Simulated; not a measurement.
# Rb2, PBE: a self-consistent calculation at fixed positions

Program: an electronic-structure code (development build), plane waves with its own PAW datasets. The system is an isolated atom, molecule or cluster in a periodic box.

## Input

Lengths are in Å, energies in eV and positions fractional. Keys for the starting density, mixing and convergence are left out.

```yaml
crystal:
  lattice:
    - [11.734052, 0.0, 0.0]
    - [0.0, 12.680734, 0.0]
    - [0.0, 0.0, 8.202259]
  atoms:
    - { symbol: Rb, position: [0.661593838, 0.663811789, 0.505027012], spin: 0.5 }
    - { symbol: Rb, position: [0.338406162, 0.336188211, 0.494972988], spin: 0.5 }
kpoints:
  mp_grid: { grid: [1, 1, 1], shift: [0.0, 0.0, 0.0] }
magnetization:
  spin_polarized: true
scf:
  occupations: { method: methfessel_paxton, width: 0.032 }
hamiltonian:
  pseudopotentials: { kind: paw }
  xc: pbe
basis:
  ecutwfc: 420
total_charge: 1
```

## Result

- Free energy: -6531.9506 eV per cell, -3265.9753 eV per atom (its zero depends on the PAW datasets)
- Energy extrapolated to zero smearing: -6531.9506 eV per cell
- Valence electrons: 17
- k-points at the start of the run: 1
- Spin: collinear
- Total spin moment of the cell: about 1.0 μB

Electrons near each atom are the smooth valence density's integral over a sphere (radii in Å: Rb 1.40). The spheres may overlap, only waves up to 11 Å⁻¹ are summed, and the values aren't ionic charges. The spin moments are the program's own, from other spheres that don't overlap.

| Atom | Electrons | Spin moment, μB |
|---|---|---|
| Rb 1 | 7.41 | 0.24 |
| Rb 2 | 7.41 | 0.24 |

Long-wave Fourier components of the smooth valence density, as its integral over the cell times exp(-iG·r), in electrons:

| h k l | d, Å | Re | Im |
|---|---|---|---|
| 0 1 0 | 12.681 | -8.54 | 0.00 |
| 1 0 0 | 11.734 | -8.64 | 0.00 |
| 1 1 0 | 8.613 | -6.59 | 0.00 |
| 1 -1 0 | 8.613 | 15.4 | 0.00 |
| 0 0 1 | 8.202 | -15.1 | 0.00 |
| 0 1 1 | 6.887 | 7.17 | 0.00 |
| 0 1 -1 | 6.887 | 7.95 | 0.00 |
| 1 0 1 | 6.723 | 7.29 | 0.00 |
| 1 0 -1 | 6.723 | 8.05 | 0.00 |
| 0 2 0 | 6.340 | -6.37 | 0.00 |
| 1 1 1 | 5.940 | 6.49 | 0.00 |
| 1 1 -1 | 5.940 | 5.72 | 0.00 |
| 1 -1 1 | 5.940 | -13.8 | 0.00 |
| 1 -1 -1 | 5.940 | -13.8 | 0.00 |

This state isn't known to be the ground state.
